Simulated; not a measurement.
# Sr2MoCoO6, PBEsol: a self-consistent calculation at fixed positions

Program: an electronic-structure code (development build), plane waves with its own PAW datasets. The cell is a known structure type with other elements put in, then strained and with its atoms displaced. It was generated, and needn't be a real material.

## Input

Lengths are in Å, energies in eV and positions fractional. Keys for the starting density, mixing and convergence are left out.

```yaml
crystal:
  lattice:
    - [0.200852, 5.344778, 0.101057]
    - [5.585449, 0.200852, -0.018601]
    - [2.906348, 2.701118, -3.721791]
  atoms:
    - { symbol: Sr, position: [0.745777, 0.257957, 0.485973] }
    - { symbol: Sr, position: [0.250914, 0.773044, 0.494347] }
    - { symbol: Mo, position: [0.493091, 0.465151, 0.02662] }
    - { symbol: Co, position: [0.986696, 0.002958, 0.988785] }
    - { symbol: O, position: [0.23497, 0.253154, 0.535218] }
    - { symbol: O, position: [0.750055, 0.763178, 0.490369] }
    - { symbol: O, position: [0.235281, 0.244409, 0.987256] }
    - { symbol: O, position: [0.242415, 0.756917, 0.985338] }
    - { symbol: O, position: [0.749457, 0.714692, 0.009842] }
    - { symbol: O, position: [0.734328, 0.228733, 0.010302] }
kpoints:
  mp_grid: { grid: [4, 4, 5], shift: [0.5, 0.5, 0.0] }
magnetization:
  spin_polarized: false
scf:
  occupations: { method: fermi_dirac }
  lower_state_search: "off"
hamiltonian:
  pseudopotentials: { kind: paw }
  xc: pbesol
basis:
  ecutwfc: 420
```

## Result

- Free energy: -20346.2191 eV per cell, -2034.6219 eV per atom (its zero depends on the PAW datasets)
- Energy extrapolated to zero smearing: -20346.1548 eV per cell
- Valence electrons: 87
- k-points at the start of the run: 40
- Spin: not polarised

Electrons near each atom are the smooth valence density's integral over a sphere (radii in Å: Sr 1.40, Mo 1.40, Co 1.39, O 0.95). The spheres may overlap, only waves up to 11 Å⁻¹ are summed, and the values aren't ionic charges.

| Atom | Electrons |
|---|---|
| Sr 1 | 8.13 |
| Sr 2 | 8.13 |
| Mo 3 | 13.69 |
| Co 4 | 18.51 |
| O 5 | 5.80 |
| O 6 | 5.70 |
| O 7 | 5.67 |
| O 8 | 5.70 |
| O 9 | 5.71 |
| O 10 | 5.86 |

Long-wave Fourier components of the smooth valence density, as the integral over the cell of the density times exp(-iG·r), in electrons:

| h k l | d, Å | Re | Im |
|---|---|---|---|
| 0 1 1 | 4.498 | 4.26 | 0.10 |
| 0 1 0 | 4.459 | 5.43 | -2.51 |
| 1 0 0 | 4.430 | 4.73 | 0.75 |
| 1 0 1 | 4.273 | 7.57 | 3.41 |
| 1 1 1 | 4.003 | 21.3 | 1.70 |
| 0 0 1 | 3.761 | 21.1 | -0.27 |
| 1 -1 0 | 3.718 | 20.9 | -1.57 |
| 0 2 1 | 2.787 | 18.7 | -3.50 |
| 1 1 0 | 2.772 | 18.5 | 1.39 |
| 1 1 2 | 2.711 | 18.3 | 3.16 |
| 1 -1 -1 | 2.688 | 18.4 | -1.64 |
| 2 0 1 | 2.666 | 17.8 | 0.81 |
| 1 -1 1 | 2.602 | 16.8 | 0.04 |
| 1 2 1 | 2.421 | 5.69 | -0.06 |

This state isn't known to be the ground state. Spin polarisation was switched off, and a magnetic state may lie much lower.
